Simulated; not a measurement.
# Sb2Li2O6, r2SCAN: a self-consistent calculation at fixed positions

Program: an electronic-structure code (development build), plane waves with its own PAW datasets. The cell is a known structure type with other elements put in, at an estimated volume, with no exact symmetry. It was generated, and needn't be a real material.

## Input

Lengths are in Å, energies in eV and positions fractional. Keys for the starting density, mixing and convergence are left out.

```yaml
crystal:
  lattice:
    - [2.42354655, 4.39499648, 0.00053952]
    - [-2.36938779, 4.36372712, -0.07056098]
    - [0.05199272, -2.95940104, 5.00349155]
  atoms:
    - { symbol: Sb, position: [0.333833, 0.340754, 0.014076] }
    - { symbol: Sb, position: [0.652271, 0.659803, 0.981451] }
    - { symbol: Li, position: [0.146782, 0.135293, 0.422643] }
    - { symbol: Li, position: [0.863738, 0.867826, 0.58306] }
    - { symbol: O, position: [0.290686, 0.556163, 0.789036] }
    - { symbol: O, position: [0.930701, 0.296452, 0.784521] }
    - { symbol: O, position: [0.546146, 0.939199, 0.778924] }
    - { symbol: O, position: [0.700705, 0.443984, 0.216391] }
    - { symbol: O, position: [0.055446, 0.697885, 0.210995] }
    - { symbol: O, position: [0.453263, 0.071961, 0.224531] }
kpoints:
  mp_grid: { grid: [5, 5, 4], shift: [0.5, 0.5, 0.5] }
magnetization:
  spin_polarized: false
scf:
  occupations: { method: fermi_dirac, width: 0.0509 }
  lower_state_search: "off"
hamiltonian:
  pseudopotentials: { kind: paw }
  xc: r2scan
basis:
  ecutwfc: 500
```

## Result

- Free energy: -16820.4843 eV per cell, -1682.0484 eV per atom (its zero depends on the PAW datasets)
- Energy extrapolated to zero smearing: -16820.4843 eV per cell
- Valence electrons: 72
- k-points at the start of the run: 50
- Spin: not polarised

Electrons near each atom are the smooth valence density's integral over a sphere (radii in Å: Sb 1.40, Li 1.40, O 0.95). The spheres may overlap, only waves up to 11 Å⁻¹ are summed, and the values aren't ionic charges.

| Atom | Electrons |
|---|---|
| Sb 1 | 15.02 |
| Sb 2 | 14.90 |
| Li 3 | 2.89 |
| Li 4 | 2.97 |
| O 5 | 5.94 |
| O 6 | 5.97 |
| O 7 | 5.93 |
| O 8 | 5.90 |
| O 9 | 5.98 |
| O 10 | 5.93 |

Long-wave Fourier components of the smooth valence density, as the integral over the cell of the density times exp(-iG·r), in electrons:

| h k l | d, Å | Re | Im |
|---|---|---|---|
| 0 0 1 | 4.978 | 26.1 | 0.34 |
| 1 1 -1 | 4.220 | -11.8 | -0.35 |
| 1 0 0 | 4.086 | -12.0 | -0.24 |
| 0 1 0 | 3.991 | -11.9 | -0.40 |
| 1 1 0 | 3.751 | -12.3 | 0.22 |
| 0 1 -1 | 3.700 | -13.1 | -0.03 |
| 1 0 -1 | 3.651 | -12.6 | -0.52 |
| 1 1 -2 | 2.864 | -11.6 | -0.46 |
| 1 0 1 | 2.823 | -11.3 | -0.40 |
| 0 1 1 | 2.740 | -12.8 | 0.38 |
| 2 1 -1 | 2.507 | 7.23 | -0.05 |
| 0 0 2 | 2.489 | -5.10 | 0.54 |
| 1 2 -1 | 2.478 | 7.29 | 0.33 |
| 0 1 -2 | 2.469 | -5.35 | 0.49 |

This state isn't known to be the ground state.
